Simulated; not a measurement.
# C6Al6Sc2, r2SCAN: a self-consistent calculation at fixed positions

Program: an electronic-structure code (development build), plane waves with its own PAW datasets. The cell is a crystal's, with a point defect. It was generated, and needn't be a real material.

## Input

Lengths are in Å, energies in eV and positions fractional. Keys for the starting density, mixing and convergence are left out.

```yaml
crystal:
  lattice:
    - [3.322632, 0.020124, -0.038968]
    - [-1.643888, 2.949363, 0.027123]
    - [-0.19485, 0.044108, 16.518894]
  atoms:
    - { symbol: C, position: [0.316843, 0.642336, 0.254143] }
    - { symbol: Al, position: [0.68608, 0.341907, 0.755401] }
    - { symbol: C, position: [0.327985, 0.693715, 0.588166] }
    - { symbol: C, position: [0.641577, 0.307932, 0.085596] }
    - { symbol: C, position: [0.320563, 0.696991, 0.911117] }
    - { symbol: C, position: [0.65513, 0.32364, 0.414631] }
    - { symbol: Sc, position: [0.997503, 0.992117, 0.996172] }
    - { symbol: Sc, position: [0.000456, 0.988303, 0.501865] }
    - { symbol: Al, position: [0.329596, 0.673546, 0.12874] }
    - { symbol: Al, position: [0.679812, 0.328774, 0.624976] }
    - { symbol: C, position: [0.293701, 0.672653, 0.373322] }
    - { symbol: Al, position: [0.66527, 0.336802, 0.866614] }
    - { symbol: Al, position: [0.338535, 0.624847, 0.750087] }
    - { symbol: Al, position: [0.669557, 0.322744, 0.250554] }
kpoints:
  mp_grid: { grid: [6, 6, 1], shift: [0.5, 0.0, 0.5] }
magnetization:
  spin_polarized: false
scf:
  occupations: { method: gaussian, width: 0.0702 }
  lower_state_search: "off"
hamiltonian:
  pseudopotentials: { kind: paw }
  xc: r2scan
total_charge: 2
basis:
  ecutwfc: 500
```

## Result

- Free energy: -9037.6155 eV per cell, -645.5440 eV per atom (its zero depends on the PAW datasets)
- Energy extrapolated to zero smearing: -9037.6126 eV per cell
- Valence electrons: 62
- k-points at the start of the run: 18
- Spin: not polarised

Electrons near each atom are the smooth valence density's integral over a sphere (radii in Å: C 1.06, Al 1.40, Sc 1.40). The spheres may overlap, only waves up to 11 Å⁻¹ are summed, and the values aren't ionic charges.

| Atom | Electrons |
|---|---|
| C 1 | 3.94 |
| Al 2 | 3.79 |
| C 3 | 3.85 |
| C 4 | 3.78 |
| C 5 | 3.78 |
| C 6 | 3.36 |
| Sc 7 | 9.62 |
| Sc 8 | 9.58 |
| Al 9 | 2.62 |
| Al 10 | 2.89 |
| C 11 | 3.17 |
| Al 12 | 3.05 |
| Al 13 | 3.13 |
| Al 14 | 2.75 |

Long-wave Fourier components of the smooth valence density, as its integral over the cell times exp(-iG·r), in electrons:

| h k l | d, Å | Re | Im |
|---|---|---|---|
| 0 0 1 | 16.515 | -0.88 | -1.28 |
| 0 0 2 | 8.258 | 15.3 | 1.79 |
| 0 0 3 | 5.505 | 0.82 | 1.50 |
| 0 0 4 | 4.129 | 9.19 | -0.70 |
| 0 0 5 | 3.303 | 0.84 | 0.04 |
| 0 1 0 | 2.959 | 4.75 | 3.81 |
| 0 1 1 | 2.916 | 0.06 | 0.34 |
| 1 0 0 | 2.912 | 4.52 | -3.74 |
| 0 1 -1 | 2.910 | 1.49 | -3.25 |
| 1 -1 0 | 2.882 | 2.79 | 1.45 |
| 1 0 -1 | 2.876 | 0.29 | -0.11 |
| 1 0 1 | 2.859 | 0.03 | 2.68 |
| 1 -1 -1 | 2.850 | 0.93 | -2.23 |
| 1 -1 1 | 2.828 | 0.64 | 0.59 |

This state isn't known to be the ground state.
